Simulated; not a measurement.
# Tl4O6C2, PBE: a self-consistent calculation at fixed positions

Program: an electronic-structure code (development build), plane waves with its own PAW datasets. The cell is a slab in vacuum. It was generated, and needn't be a real material.

## Input

Lengths are in Å, energies in eV and positions fractional. Keys for the starting density, mixing and convergence are left out.

```yaml
crystal:
  lattice:
    - [7.02933, 0.0, 0.0]
    - [-2.60315, -5.648237, 0.0]
    - [0.0, 0.0, 20.63564502]
  atoms:
    - { symbol: Tl, position: [0.805039, 0.693461, 0.51426286] }
    - { symbol: Tl, position: [0.38628, 0.075713, 0.48641921] }
    - { symbol: Tl, position: [0.915102, 0.280986, 0.58544983] }
    - { symbol: Tl, position: [0.290428, 0.49731, 0.41706233] }
    - { symbol: O, position: [0.16509, 0.993406, 0.58809138] }
    - { symbol: O, position: [0.137089, 0.662022, 0.54386502] }
    - { symbol: O, position: [0.02061, 0.766133, 0.41270494] }
    - { symbol: O, position: [0.063982, 0.128311, 0.45735458] }
    - { symbol: O, position: [0.716741, 0.953419, 0.42031161] }
    - { symbol: O, position: [0.485088, 0.819584, 0.57797943] }
    - { symbol: C, position: [0.91069, 0.100793, 0.41190862] }
    - { symbol: C, position: [0.276001, 0.658177, 0.58768187] }
kpoints:
  mp_grid: { grid: [3, 3, 1], shift: [0.0, 0.5, 0.0] }
magnetization:
  spin_polarized: false
scf:
  occupations: { method: fermi_dirac }
  lower_state_search: "off"
hamiltonian:
  pseudopotentials: { kind: paw }
  xc: pbe
efield:
  axis: 3
  dipole_correction: true
  amplitude: 0.028
basis:
  ecutwfc: 420
```

## Result

- Free energy: -49667.9516 eV per cell, -4138.9960 eV per atom (its zero depends on the PAW datasets)
- Energy extrapolated to zero smearing: -49667.7654 eV per cell
- Valence electrons: 96
- k-points at the start of the run: 5
- Spin: not polarised

Electrons near each atom are the smooth valence density's integral over a sphere (radii in Å: Tl 1.40, O 0.95, C 1.06). The spheres may overlap, only waves up to 11 Å⁻¹ are summed, and the values aren't ionic charges.

| Atom | Electrons |
|---|---|
| Tl 1 | 11.13 |
| Tl 2 | 11.14 |
| Tl 3 | 11.16 |
| Tl 4 | 11.17 |
| O 5 | 5.29 |
| O 6 | 5.80 |
| O 7 | 5.30 |
| O 8 | 5.75 |
| O 9 | 5.77 |
| O 10 | 5.64 |
| C 11 | 4.60 |
| C 12 | 4.43 |

Long-wave Fourier components of the smooth valence density, as its integral over the cell times exp(-iG·r), in electrons:

| h k l | d, Å | Re | Im |
|---|---|---|---|
| 0 0 1 | 20.636 | -86.3 | 0.23 |
| 0 0 2 | 10.318 | 60.9 | -0.33 |
| 0 0 3 | 6.878 | -28.3 | 0.21 |
| 1 0 0 | 6.384 | 15.0 | -10.6 |
| 1 0 1 | 6.099 | -13.9 | 10.6 |
| 1 0 -1 | 6.099 | -11.7 | 7.82 |
| 0 1 0 | 5.648 | 8.87 | 8.66 |
| 1 -1 0 | 5.533 | -1.45 | 7.51 |
| 0 1 1 | 5.448 | -8.11 | -8.01 |
| 0 1 -1 | 5.448 | -8.76 | -8.41 |
| 1 0 2 | 5.429 | 9.09 | -7.85 |
| 1 0 -2 | 5.429 | 5.08 | -3.18 |
| 1 -1 1 | 5.344 | 2.78 | -13.1 |
| 1 -1 -1 | 5.344 | -1.26 | 3.80 |

This state isn't known to be the ground state.
